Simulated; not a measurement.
# B2H4, PBE: a self-consistent calculation at fixed positions

Program: an electronic-structure code (development build), plane waves with its own PAW datasets. The cell is a known structure type with other elements put in, then strained and with its atoms displaced. It was generated, and needn't be a real material.

## Input

Lengths are in Å, energies in eV and positions fractional. Keys for the starting density, mixing and convergence are left out.

```yaml
crystal:
  lattice:
    - [-2.230511, 2.280385, 1.867931]
    - [2.244688, -2.351464, 1.967995]
    - [2.164674, 2.285627, -1.951355]
  atoms:
    - { symbol: B, position: [0.256224, 0.272447, 0.015141] }
    - { symbol: B, position: [0.738645, 0.736293, 0.980726] }
    - { symbol: H, position: [0.689584, 0.185395, 0.868177] }
    - { symbol: H, position: [0.175702, 0.324428, 0.470416] }
    - { symbol: H, position: [0.316765, 0.849361, 0.13248] }
    - { symbol: H, position: [0.857427, 0.670462, 0.477726] }
kpoints:
  mp_grid: { grid: [6, 6, 6], shift: [0.0, 0.5, 0.0] }
magnetization:
  spin_polarized: false
scf:
  occupations: { method: cold, width: 0.0993 }
  lower_state_search: "off"
hamiltonian:
  pseudopotentials: { kind: paw }
  xc: pbe
basis:
  ecutwfc: 420
```

## Result

- Free energy: -367.9588 eV per cell, -61.3265 eV per atom (its zero depends on the PAW datasets)
- Energy extrapolated to zero smearing: -367.9589 eV per cell
- Valence electrons: 10
- k-points at the start of the run: 108
- Spin: not polarised

Electrons near each atom are the smooth valence density's integral over a sphere (radii in Å: B 1.15, H 0.66). The spheres may overlap, only waves up to 11 Å⁻¹ are summed, and the values aren't ionic charges.

| Atom | Electrons |
|---|---|
| B 1 | 2.49 |
| B 2 | 2.47 |
| H 3 | 0.54 |
| H 4 | 0.55 |
| H 5 | 0.53 |
| H 6 | 0.53 |

Long-wave Fourier components of the smooth valence density, as its integral over the cell times exp(-iG·r), in electrons:

| h k l | d, Å | Re | Im |
|---|---|---|---|
| 1 -1 0 | 3.217 | 2.11 | -0.06 |
| 0 0 1 | 3.125 | 2.25 | -0.16 |
| 0 1 -1 | 2.990 | 0.18 | -0.06 |
| 0 1 0 | 2.902 | -0.25 | -0.06 |
| 1 0 0 | 2.884 | 0.03 | -0.07 |
| 1 0 -1 | 2.883 | 0.03 | 0.15 |
| 1 -1 1 | 2.281 | 0.20 | -0.01 |
| 1 -1 -1 | 2.204 | 0.24 | 0.13 |
| 1 1 -1 | 1.917 | 0.95 | -0.28 |
| 1 -2 1 | 1.836 | 0.70 | 0.06 |
| 0 1 -2 | 1.796 | -0.80 | 0.17 |
| 1 -2 0 | 1.795 | -1.05 | -0.01 |
| 2 -1 0 | 1.782 | 0.71 | -0.14 |
| 2 -1 -1 | 1.762 | -0.81 | 0.21 |

This state isn't known to be the ground state.
